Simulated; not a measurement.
# K4O5Al2Fe2, r2SCAN: a self-consistent calculation at fixed positions

Program: an electronic-structure code (development build), plane waves with its own PAW datasets. The cell is a known structure type with other elements put in, at an estimated volume. It was generated, and needn't be a real material.

## Input

Lengths are in Å, energies in eV and positions fractional. Keys for the starting density, mixing and convergence are left out.

```yaml
crystal:
  lattice:
    - [3.300758, 5.312289, 0.0]
    - [3.300758, -5.312289, 0.0]
    - [0.200547, 0.0, -6.52658]
  atoms:
    - { symbol: K, position: [0.7781, 0.2219, 0.0] }
    - { symbol: K, position: [0.2219, 0.7781, 0.0] }
    - { symbol: O, position: [0.5715, 0.8597, 0.7742] }
    - { symbol: O, position: [0.1403, 0.4285, 0.2258] }
    - { symbol: O, position: [0.4285, 0.1403, 0.2258] }
    - { symbol: O, position: [0.8597, 0.5715, 0.7742] }
    - { symbol: Al, position: [0.3285, 0.3285, 0.8064] }
    - { symbol: Al, position: [0.6715, 0.6715, 0.1936] }
    - { symbol: Fe, position: [0.1931, 0.1931, 0.3183] }
    - { symbol: Fe, position: [0.8069, 0.8069, 0.6817] }
    - { symbol: O, position: [0.0, 0.0, 0.5] }
    - { symbol: K, position: [0.2455, 0.7545, 0.5] }
    - { symbol: K, position: [0.7545, 0.2455, 0.5] }
kpoints:
  mp_grid: { grid: [3, 3, 3], shift: [0.5, 0.5, 0.5] }
magnetization:
  spin_polarized: false
scf:
  occupations: { method: gaussian, width: 0.0536 }
  lower_state_search: "off"
hamiltonian:
  pseudopotentials: { kind: paw }
  xc: r2scan
basis:
  ecutwfc: 500
```

## Result

- Free energy: -19060.6267 eV per cell, -1466.2021 eV per atom (its zero depends on the PAW datasets)
- Energy extrapolated to zero smearing: -19060.6237 eV per cell
- Valence electrons: 104
- k-points at the start of the run: 10
- Spin: not polarised

Electrons near each atom are the smooth valence density's integral over a sphere (radii in Å: K 1.40, O 0.95, Al 1.40, Fe 1.40). The spheres may overlap, only waves up to 11 Å⁻¹ are summed, and the values aren't ionic charges.

| Atom | Electrons |
|---|---|
| K 1 | 7.99 |
| K 2 | 7.99 |
| O 3 | 5.67 |
| O 4 | 5.67 |
| O 5 | 5.67 |
| O 6 | 5.67 |
| Al 7 | 1.57 |
| Al 8 | 1.57 |
| Fe 9 | 17.26 |
| Fe 10 | 17.26 |
| O 11 | 5.78 |
| K 12 | 7.94 |
| K 13 | 7.94 |

Long-wave Fourier components of the smooth valence density, as its integral over the cell times exp(-iG·r), in electrons:

| h k l | d, Å | Re | Im |
|---|---|---|---|
| 0 0 1 | 6.527 | -13.0 | 0.00 |
| 0 1 0 | 5.605 | 13.9 | 0.00 |
| 1 0 0 | 5.605 | 13.9 | 0.00 |
| 1 -1 0 | 5.312 | 3.82 | 0.00 |
| 0 1 1 | 4.308 | -41.3 | 0.00 |
| 1 0 1 | 4.308 | -41.3 | 0.00 |
| 0 1 -1 | 4.199 | 25.3 | 0.00 |
| 1 0 -1 | 4.199 | 25.3 | 0.00 |
| 1 -1 1 | 4.120 | -15.4 | 0.00 |
| 1 -1 -1 | 4.120 | -15.4 | 0.00 |
| 1 1 0 | 3.299 | -9.49 | 0.00 |
| 0 0 2 | 3.263 | -8.02 | 0.00 |
| 1 -2 0 | 3.120 | 9.77 | 0.00 |
| 2 -1 0 | 3.120 | 9.77 | 0.00 |

This state isn't known to be the ground state.
